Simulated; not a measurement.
# Tl2Se3PtAl2, PBE: a self-consistent calculation at fixed positions

Program: an electronic-structure code (development build), plane waves with its own PAW datasets. The cell is a crystal's, with a point defect. It was generated, and needn't be a real material.

## Input

Lengths are in Å, energies in eV and positions fractional. Keys for the starting density, mixing and convergence are left out.

```yaml
crystal:
  lattice:
    - [0.07894, 0.019319, 6.232126]
    - [3.971169, -4.011219, 3.154386]
    - [3.923905, 4.042895, -3.052905]
  atoms:
    - { symbol: Tl, position: [0.212324, 0.031977, 0.02344] }
    - { symbol: Tl, position: [0.735008, 0.03803, 0.990723] }
    - { symbol: Se, position: [0.676061, 0.503032, 0.827732] }
    - { symbol: Se, position: [0.193431, 0.185721, 0.54214] }
    - { symbol: Se, position: [0.378358, 0.513944, 0.211466] }
    - { symbol: Pt, position: [0.824901, 0.844423, 0.496067] }
    - { symbol: Al, position: [0.724655, 0.52331, 0.449617] }
    - { symbol: Al, position: [0.243383, 0.515111, 0.494698] }
kpoints:
  mp_grid: { grid: [4, 3, 3], shift: [0.0, 0.0, 0.5] }
magnetization:
  spin_polarized: false
scf:
  occupations: { method: fermi_dirac }
  lower_state_search: "off"
hamiltonian:
  pseudopotentials: { kind: paw }
  xc: pbe
basis:
  ecutwfc: 420
```

## Result

- Free energy: -52895.9687 eV per cell, -6611.9961 eV per atom (its zero depends on the PAW datasets)
- Energy extrapolated to zero smearing: -52895.9671 eV per cell
- Valence electrons: 98
- k-points at the start of the run: 19
- Spin: not polarised

Electrons near each atom are the smooth valence density's integral over a sphere (radii in Å: Tl 1.40, Se 1.40, Pt 1.40, Al 1.40). The spheres may overlap, only waves up to 11 Å⁻¹ are summed, and the values aren't ionic charges.

| Atom | Electrons |
|---|---|
| Tl 1 | 11.20 |
| Tl 2 | 11.22 |
| Se 3 | 15.00 |
| Se 4 | 15.04 |
| Se 5 | 15.37 |
| Pt 6 | 16.97 |
| Al 7 | 2.77 |
| Al 8 | 2.33 |

Long-wave Fourier components of the smooth valence density, as its integral over the cell times exp(-iG·r), in electrons:

| h k l | d, Å | Re | Im |
|---|---|---|---|
| 0 0 1 | 5.666 | -1.72 | 0.57 |
| 0 1 0 | 5.622 | 2.81 | -2.69 |
| 1 1 0 | 4.952 | 1.31 | -0.38 |
| 1 0 0 | 4.947 | -3.28 | 3.40 |
| 1 1 -1 | 4.918 | 4.27 | -0.12 |
| 1 0 -1 | 4.831 | 2.82 | -1.85 |
| 0 1 -1 | 4.037 | -6.05 | -5.41 |
| 0 1 1 | 3.946 | 2.10 | -1.93 |
| 1 0 1 | 3.144 | -26.9 | 7.35 |
| 1 1 1 | 3.123 | 35.4 | -11.7 |
| 2 1 -1 | 3.115 | 29.1 | -10.1 |
| 1 2 -1 | 3.114 | 35.8 | -5.06 |
| 1 2 0 | 3.101 | -33.9 | 8.68 |
| 1 1 -2 | 3.098 | -26.2 | -0.99 |

This state isn't known to be the ground state.
